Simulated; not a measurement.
# H8, r2SCAN: a self-consistent calculation at fixed positions

Program: an electronic-structure code (development build), plane waves with its own PAW datasets. The cell is a known structure type with other elements put in, at an estimated volume, with no exact symmetry. It was generated, and needn't be a real material.

## Input

Lengths are in Å, energies in eV and positions fractional. Keys for the starting density, mixing and convergence are left out.

```yaml
crystal:
  lattice:
    - [3.79694697, -0.00138758, 0.00168592]
    - [-0.00138758, 3.79352407, 0.00437498]
    - [0.00168592, 0.00437498, 3.79138864]
  atoms:
    - { symbol: H, position: [0.01413, 0.003201, 0.999401] }
    - { symbol: H, position: [0.49768, 0.462912, 0.526847] }
    - { symbol: H, position: [0.998836, 0.517413, 0.253842] }
    - { symbol: H, position: [0.039898, 0.480149, 0.735163] }
    - { symbol: H, position: [0.209986, 0.02242, 0.49103] }
    - { symbol: H, position: [0.725781, 0.010584, 0.517335] }
    - { symbol: H, position: [0.527835, 0.743194, 0.994587] }
    - { symbol: H, position: [0.507987, 0.257981, 0.965916] }
kpoints:
  mp_grid: { grid: [5, 5, 5], shift: [0.0, 0.0, 0.0] }
magnetization:
  spin_polarized: false
scf:
  occupations: { method: gaussian, width: 0.1889 }
  lower_state_search: "off"
hamiltonian:
  pseudopotentials: { kind: paw }
  xc: r2scan
basis:
  ecutwfc: 500
```

## Result

- Free energy: -113.1925 eV per cell, -14.1491 eV per atom (its zero depends on the PAW datasets)
- Energy extrapolated to zero smearing: -113.1736 eV per cell
- Valence electrons: 8
- k-points at the start of the run: 63
- Spin: not polarised

Electrons near each atom are the smooth valence density's integral over a sphere (radii in Å: H 0.66). The spheres may overlap, only waves up to 11 Å⁻¹ are summed, and the values aren't ionic charges.

| Atom | Electrons |
|---|---|
| H 1 | 0.42 |
| H 2 | 0.41 |
| H 3 | 0.41 |
| H 4 | 0.41 |
| H 5 | 0.41 |
| H 6 | 0.41 |
| H 7 | 0.41 |
| H 8 | 0.41 |

Long-wave Fourier components of the smooth valence density, as its integral over the cell times exp(-iG·r), in electrons:

| h k l | d, Å | Re | Im |
|---|---|---|---|
| 1 0 0 | 3.797 | 0.07 | -0.07 |
| 0 1 0 | 3.793 | -0.04 | -0.34 |
| 0 0 1 | 3.791 | -0.08 | 0.33 |
| 0 1 1 | 2.685 | 0.22 | 0.18 |
| 1 -1 0 | 2.685 | 0.21 | 0.00 |
| 1 0 1 | 2.684 | -0.07 | -0.17 |
| 1 1 0 | 2.683 | 0.00 | 0.19 |
| 1 0 -1 | 2.682 | -0.14 | 0.33 |
| 0 1 -1 | 2.679 | -0.22 | 0.30 |
| 1 1 1 | 2.192 | -0.11 | -0.10 |
| 1 -1 -1 | 2.192 | 0.26 | -0.06 |
| 1 -1 1 | 2.190 | -0.06 | 0.12 |
| 1 1 -1 | 2.188 | 0.21 | -0.26 |
| 2 0 0 | 1.899 | 1.12 | -0.51 |

This state isn't known to be the ground state.
